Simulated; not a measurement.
# BrNC7H4, a composed functional: a self-consistent calculation at fixed positions

Program: an electronic-structure code (development build), plane waves with its own PAW datasets. The cell is strained, with displaced atoms. It was generated, and needn't be a real material.

## Input

Lengths are in Å, energies in eV and positions fractional. Keys for the starting density, mixing and convergence are left out.

```yaml
crystal:
  lattice:
    - [4.681459, 4.238314, 0.079106]
    - [4.831116, -4.404144, 0.09734]
    - [0.0113, 0.007144, -4.05561]
  atoms:
    - { symbol: Br, position: [0.114395, 0.102776, 0.583261] }
    - { symbol: "N", position: [0.424557, 0.430178, 0.797271] }
    - { symbol: C, position: [0.657565, 0.673997, 0.071237] }
    - { symbol: C, position: [0.580824, 0.882664, 0.174841] }
    - { symbol: C, position: [0.876008, 0.599197, 0.170814] }
    - { symbol: H, position: [0.43577, 0.936582, 0.055194] }
    - { symbol: H, position: [0.91552, 0.443665, 0.077862] }
    - { symbol: C, position: [0.713753, 0.999434, 0.309273] }
    - { symbol: C, position: [0.006881, 0.723814, 0.316153] }
    - { symbol: H, position: [0.654167, 0.170646, 0.373712] }
    - { symbol: H, position: [0.15874, 0.659083, 0.348874] }
    - { symbol: C, position: [0.90695, 0.914854, 0.352304] }
    - { symbol: C, position: [0.514355, 0.534351, 0.927498] }
kpoints:
  mp_grid: { grid: [3, 3, 5], shift: [0.0, 0.0, 0.5] }
magnetization:
  spin_polarized: false
scf:
  occupations: { method: fermi_dirac }
  lower_state_search: "off"
hamiltonian:
  pseudopotentials: { kind: paw }
  xc: { exchange: r2scan, correlation: pbe }
basis:
  ecutwfc: 500
```

## Result

- Free energy: -4999.9222 eV per cell, -384.6094 eV per atom (its zero depends on the PAW datasets)
- Energy extrapolated to zero smearing: -4999.9222 eV per cell
- Valence electrons: 44
- k-points at the start of the run: 23
- Spin: not polarised

Electrons near each atom are the smooth valence density's integral over a sphere (radii in Å: Br 1.40, N 1.02, C 1.06, H 0.66). The spheres may overlap, only waves up to 11 Å⁻¹ are summed, and the values aren't ionic charges.

| Atom | Electrons |
|---|---|
| Br 1 | 6.10 |
| N 2 | 5.57 |
| C 3 | 4.57 |
| C 4 | 4.80 |
| C 5 | 4.67 |
| H 6 | 0.91 |
| H 7 | 0.88 |
| C 8 | 5.00 |
| C 9 | 4.96 |
| H 10 | 0.77 |
| H 11 | 0.96 |
| C 12 | 4.64 |
| C 13 | 5.32 |

Long-wave Fourier components of the smooth valence density, as its integral over the cell times exp(-iG·r), in electrons:

| h k l | d, Å | Re | Im |
|---|---|---|---|
| 0 1 0 | 6.507 | 1.10 | 8.09 |
| 1 0 0 | 6.286 | -0.14 | 6.74 |
| 1 1 0 | 4.754 | -1.45 | 3.06 |
| 1 -1 0 | 4.319 | 11.8 | 0.31 |
| 0 0 1 | 4.055 | 1.80 | -8.63 |
| 0 1 -1 | 3.462 | -18.8 | 9.80 |
| 0 1 1 | 3.421 | 0.82 | -2.19 |
| 1 0 -1 | 3.420 | -18.8 | 9.00 |
| 1 0 1 | 3.395 | 0.73 | -2.18 |
| 0 2 0 | 3.254 | 6.70 | -2.14 |
| 2 0 0 | 3.143 | 6.61 | -1.71 |
| 1 1 -1 | 3.109 | -6.51 | -12.2 |
| 1 1 1 | 3.062 | 1.31 | 3.80 |
| 1 2 0 | 3.010 | -3.84 | -4.15 |

This state isn't known to be the ground state.
